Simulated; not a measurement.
# Ti2MnSnTe4, PBE: a self-consistent calculation at fixed positions

Program: an electronic-structure code (development build), plane waves with its own PAW datasets. The cell is a known structure type with other elements put in, at an estimated volume. It was generated, and needn't be a real material.

## Input

Lengths are in Å, energies in eV and positions fractional. Keys for the starting density, mixing and convergence are left out.

```yaml
crystal:
  lattice:
    - [-4.073899, 4.073899, 3.426679]
    - [4.073899, -4.073899, 3.426679]
    - [4.073899, 4.073899, -3.426679]
  atoms:
    - { symbol: Ti, position: [0.5, 0.0, 0.5] }
    - { symbol: Ti, position: [0.0, 0.5, 0.5] }
    - { symbol: Mn, position: [0.5, 0.5, 0.0] }
    - { symbol: Sn, position: [0.0, 0.0, 0.0] }
    - { symbol: Te, position: [0.4262, 0.4262, 0.3588] }
    - { symbol: Te, position: [0.5738, 0.9326, 0.0] }
    - { symbol: Te, position: [0.0674, 0.0674, 0.6412] }
    - { symbol: Te, position: [0.9326, 0.5738, 0.0] }
kpoints:
  mp_grid: { grid: [4, 4, 3], shift: [0.5, 0.5, 0.5] }
magnetization:
  spin_polarized: false
scf:
  occupations: { method: fermi_dirac, width: 0.0167 }
  lower_state_search: "off"
hamiltonian:
  pseudopotentials: { kind: paw }
  xc: pbe
basis:
  ecutwfc: 420
```

## Result

- Free energy: -42837.6108 eV per cell, -5354.7014 eV per atom (its zero depends on the PAW datasets)
- Energy extrapolated to zero smearing: -42837.6007 eV per cell
- Valence electrons: 117
- k-points at the start of the run: 16
- Spin: not polarised

Electrons near each atom are the smooth valence density's integral over a sphere (radii in Å: Ti 1.40, Mn 1.40, Sn 1.40, Te 1.40). The spheres may overlap, only waves up to 11 Å⁻¹ are summed, and the values aren't ionic charges.

| Atom | Electrons |
|---|---|
| Ti 1 | 10.34 |
| Ti 2 | 10.34 |
| Mn 3 | 14.25 |
| Sn 4 | 12.45 |
| Te 5 | 14.10 |
| Te 6 | 14.10 |
| Te 7 | 14.10 |
| Te 8 | 14.10 |

Long-wave Fourier components of the smooth valence density, as its integral over the cell times exp(-iG·r), in electrons:

| h k l | d, Å | Re | Im |
|---|---|---|---|
| 0 0 1 | 5.761 | 14.8 | 0.00 |
| 1 -1 0 | 5.761 | 14.8 | 0.00 |
| 0 1 0 | 5.245 | -1.39 | 0.00 |
| 0 1 -1 | 5.245 | -1.39 | 0.00 |
| 1 0 0 | 5.245 | -1.39 | 0.00 |
| 1 0 -1 | 5.245 | -1.39 | 0.00 |
| 1 -1 1 | 4.074 | 10.3 | 0.00 |
| 1 -1 -1 | 4.074 | 10.3 | 0.00 |
| 1 1 -1 | 3.427 | -5.83 | 0.00 |
| 0 1 1 | 3.217 | -2.47 | 27.8 |
| 0 1 -2 | 3.217 | -2.47 | 27.8 |
| 1 0 1 | 3.217 | -2.47 | 27.8 |
| 1 0 -2 | 3.217 | -2.47 | 27.8 |
| 1 -2 0 | 3.217 | -2.47 | 27.8 |

This state isn't known to be the ground state.
